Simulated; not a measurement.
# I6ClCs2, a composed functional: a self-consistent calculation at fixed positions

Program: an electronic-structure code (development build), plane waves with its own PAW datasets. The cell is a known structure type with other elements put in, at an estimated volume. It was generated, and needn't be a real material.

## Input

Lengths are in Å, energies in eV and positions fractional. Keys for the starting density, mixing and convergence are left out.

```yaml
crystal:
  lattice:
    - [0.0, 5.867817, 5.867817]
    - [5.867817, 0.0, 5.867817]
    - [5.867817, 5.867817, 0.0]
  atoms:
    - { symbol: I, position: [0.7563, 0.2437, 0.2437] }
    - { symbol: I, position: [0.2437, 0.7563, 0.2437] }
    - { symbol: I, position: [0.2437, 0.7563, 0.7563] }
    - { symbol: I, position: [0.7563, 0.2437, 0.7563] }
    - { symbol: I, position: [0.2437, 0.2437, 0.7563] }
    - { symbol: I, position: [0.7563, 0.7563, 0.2437] }
    - { symbol: Cl, position: [0.0, 0.0, 0.0] }
    - { symbol: Cs, position: [0.25, 0.25, 0.25] }
    - { symbol: Cs, position: [0.75, 0.75, 0.75] }
kpoints:
  mp_grid: { grid: [2, 2, 2], shift: [0, 0, 0] }
magnetization:
  spin_polarized: false
scf:
  occupations: { method: fermi_dirac }
hamiltonian:
  pseudopotentials: { kind: paw }
  xc:
    exchange: pbe
    correlation: pbe
    exx: { coeff: 0.408, omega: 0.15 }
basis:
  ecutwfc: 420
```

## Result

The hybrid ran on the mesh above. Its free energy and density were then corrected to a 3×3×3 mesh, by adding the change that a PBE run showed between the two meshes.

- Free energy: -57564.4317 eV per cell, -6396.0480 eV per atom (its zero depends on the PAW datasets)
- Valence electrons: 127
- k-points at the start of the run: 3
- Spin: not polarised

Electrons near each atom are the smooth valence density's integral over a sphere (radii in Å: I 1.40, Cl 1.28, Cs 1.40). The spheres may overlap, only waves up to 11 Å⁻¹ are summed, and the values aren't ionic charges.

| Atom | Electrons |
|---|---|
| I 1 | 14.99 |
| I 2 | 14.99 |
| I 3 | 14.99 |
| I 4 | 14.99 |
| I 5 | 14.99 |
| I 6 | 14.99 |
| Cl 7 | 5.99 |
| Cs 8 | 6.68 |
| Cs 9 | 6.68 |

Long-wave Fourier components of the smooth valence density, as its integral over the cell times exp(-iG·r), in electrons:

| h k l | d, Å | Re | Im |
|---|---|---|---|
| 0 0 1 | 6.776 | 9.59 | 0.00 |
| 0 1 0 | 6.776 | 9.59 | 0.00 |
| 1 0 0 | 6.776 | 9.59 | 0.00 |
| 1 1 1 | 6.776 | 9.59 | 0.00 |
| 0 1 1 | 5.868 | 22.0 | 0.00 |
| 1 0 1 | 5.868 | 22.0 | 0.00 |
| 1 1 0 | 5.868 | 22.0 | 0.00 |
| 0 1 -1 | 4.149 | -11.0 | 0.00 |
| 1 0 -1 | 4.149 | -11.0 | 0.00 |
| 1 1 2 | 4.149 | -11.0 | 0.00 |
| 1 2 1 | 4.149 | -11.0 | 0.00 |
| 1 -1 0 | 4.149 | -11.0 | 0.00 |
| 2 1 1 | 4.149 | -11.0 | 0.00 |
| 1 1 -1 | 3.538 | 3.17 | 0.00 |

This state isn't known to be the ground state.
